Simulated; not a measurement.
# B2YIr3, a composed functional: a self-consistent calculation at fixed positions

Program: an electronic-structure code (development build), plane waves with its own PAW datasets. The cell is strained, with displaced atoms. It was generated, and needn't be a real material.

## Input

Lengths are in Å, energies in eV and positions fractional. Keys for the starting density, mixing and convergence are left out.

```yaml
crystal:
  lattice:
    - [2.925727, 4.778869, 0.03577]
    - [2.769036, -4.688302, 0.152143]
    - [-0.085659, 0.038716, -3.163645]
  atoms:
    - { symbol: B, position: [0.335008, 0.660025, 0.008398] }
    - { symbol: B, position: [0.667327, 0.328965, 0.983821] }
    - { symbol: "Y", position: [0.998433, 0.993191, 0.991166] }
    - { symbol: Ir, position: [0.479037, 0.992909, 0.488537] }
    - { symbol: Ir, position: [0.988506, 0.494321, 0.512035] }
    - { symbol: Ir, position: [0.507908, 0.509328, 0.501528] }
kpoints:
  mp_grid: { grid: [2, 3, 4], shift: [0, 0, 0] }
magnetization:
  spin_polarized: false
scf:
  occupations: { method: fermi_dirac }
hamiltonian:
  pseudopotentials: { kind: paw }
  xc: { exchange: pbesol, correlation: pbesol, exx: { coeff: 0.303 } }
basis:
  ecutwfc: 420
```

## Result

The hybrid ran on the mesh above. Its free energy and density were then corrected to a 4×4×6 mesh, by adding the change that a PBEsol run showed between the two meshes.

- Free energy: -39659.5138 eV per cell, -6609.9190 eV per atom (its zero depends on the PAW datasets)
- Valence electrons: 68
- k-points at the start of the run: 14
- Spin: not polarised

Electrons near each atom are the smooth valence density's integral over a sphere (radii in Å: B 1.15, Y 1.40, Ir 1.40). The spheres may overlap, only waves up to 11 Å⁻¹ are summed, and the values aren't ionic charges.

| Atom | Electrons |
|---|---|
| B 1 | 2.99 |
| B 2 | 2.98 |
| Y 3 | 8.79 |
| Ir 4 | 16.21 |
| Ir 5 | 16.15 |
| Ir 6 | 16.27 |

Long-wave Fourier components of the smooth valence density, as its integral over the cell times exp(-iG·r), in electrons:

| h k l | d, Å | Re | Im |
|---|---|---|---|
| 1 0 0 | 4.947 | -7.96 | -0.03 |
| 0 1 0 | 4.803 | -7.98 | 1.19 |
| 1 -1 0 | 4.731 | -7.79 | -1.73 |
| 0 0 1 | 3.158 | -22.9 | 0.53 |
| 1 1 0 | 2.843 | -2.25 | -3.40 |
| 2 -1 0 | 2.798 | -2.57 | 1.10 |
| 0 1 -1 | 2.720 | 12.2 | 0.75 |
| 1 -2 0 | 2.719 | -2.40 | -1.53 |
| 1 0 -1 | 2.711 | 12.6 | -1.34 |
| 1 -1 1 | 2.659 | 12.1 | 1.17 |
| 1 0 1 | 2.616 | 11.5 | 1.53 |
| 1 -1 -1 | 2.596 | 11.5 | 0.61 |
| 0 1 1 | 2.564 | 11.7 | -1.54 |
| 2 0 0 | 2.473 | 26.4 | 2.54 |

This state isn't known to be the ground state.
